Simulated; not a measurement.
# H2Al2B2, r2SCAN0: a self-consistent calculation at fixed positions

Program: an electronic-structure code (development build), plane waves with its own PAW datasets. The cell is a known structure type with other elements put in, then strained and with its atoms displaced. It was generated, and needn't be a real material.

## Input

Lengths are in Å, energies in eV and positions fractional. Keys for the starting density, mixing and convergence are left out.

```yaml
crystal:
  lattice:
    - [2.844951, 0.048321, -0.010583]
    - [1.317536, -6.136023, -0.052441]
    - [0.010253, -0.021036, -2.852623]
  atoms:
    - { symbol: H, position: [0.905315, 0.175907, 0.712231] }
    - { symbol: H, position: [0.161292, 0.830113, 0.22746] }
    - { symbol: Al, position: [0.277493, 0.384993, 0.315363] }
    - { symbol: Al, position: [0.714647, 0.602658, 0.835453] }
    - { symbol: B, position: [0.433252, 0.092147, 0.263033] }
    - { symbol: B, position: [0.566083, 0.927725, 0.73] }
kpoints:
  mp_grid: { grid: [4, 2, 4], shift: [0, 0, 0] }
magnetization:
  spin_polarized: false
scf:
  occupations: { method: fermi_dirac }
hamiltonian:
  pseudopotentials: { kind: paw }
  xc: r2scan0
basis:
  ecutwfc: 500
```

## Result

The hybrid ran on the mesh above. Its free energy and density were then corrected to a 6×3×6 mesh, by adding the change that an r2SCAN run showed between the two meshes.

- Free energy: -1417.6758 eV per cell, -236.2793 eV per atom (its zero depends on the PAW datasets)
- Valence electrons: 14
- k-points at the start of the run: 20
- Spin: not polarised

Electrons near each atom are the smooth valence density's integral over a sphere (radii in Å: H 0.66, Al 1.40, B 1.15). The spheres may overlap, only waves up to 11 Å⁻¹ are summed, and the values aren't ionic charges.

| Atom | Electrons |
|---|---|
| H 1 | 0.52 |
| H 2 | 0.51 |
| Al 3 | 3.04 |
| Al 4 | 2.80 |
| B 5 | 3.11 |
| B 6 | 2.95 |

Long-wave Fourier components of the smooth valence density, as its integral over the cell times exp(-iG·r), in electrons:

| h k l | d, Å | Re | Im |
|---|---|---|---|
| 0 1 0 | 6.157 | 1.92 | -0.42 |
| 0 2 0 | 3.079 | 0.91 | -0.14 |
| 0 0 1 | 2.852 | -0.29 | -0.09 |
| 1 0 0 | 2.792 | -1.72 | -0.19 |
| 1 1 0 | 2.750 | -1.87 | -0.08 |
| 0 1 1 | 2.603 | -0.74 | 0.32 |
| 0 1 -1 | 2.573 | 0.13 | 0.27 |
| 1 -1 0 | 2.376 | -1.23 | -0.04 |
| 1 2 0 | 2.301 | -1.11 | 0.18 |
| 0 2 1 | 2.108 | -0.51 | 0.32 |
| 0 2 -1 | 2.077 | 0.35 | 0.17 |
| 0 3 0 | 2.052 | -1.08 | 0.01 |
| 1 0 1 | 1.999 | -0.64 | -0.08 |
| 1 0 -1 | 1.991 | 0.79 | -0.38 |

This state isn't known to be the ground state.
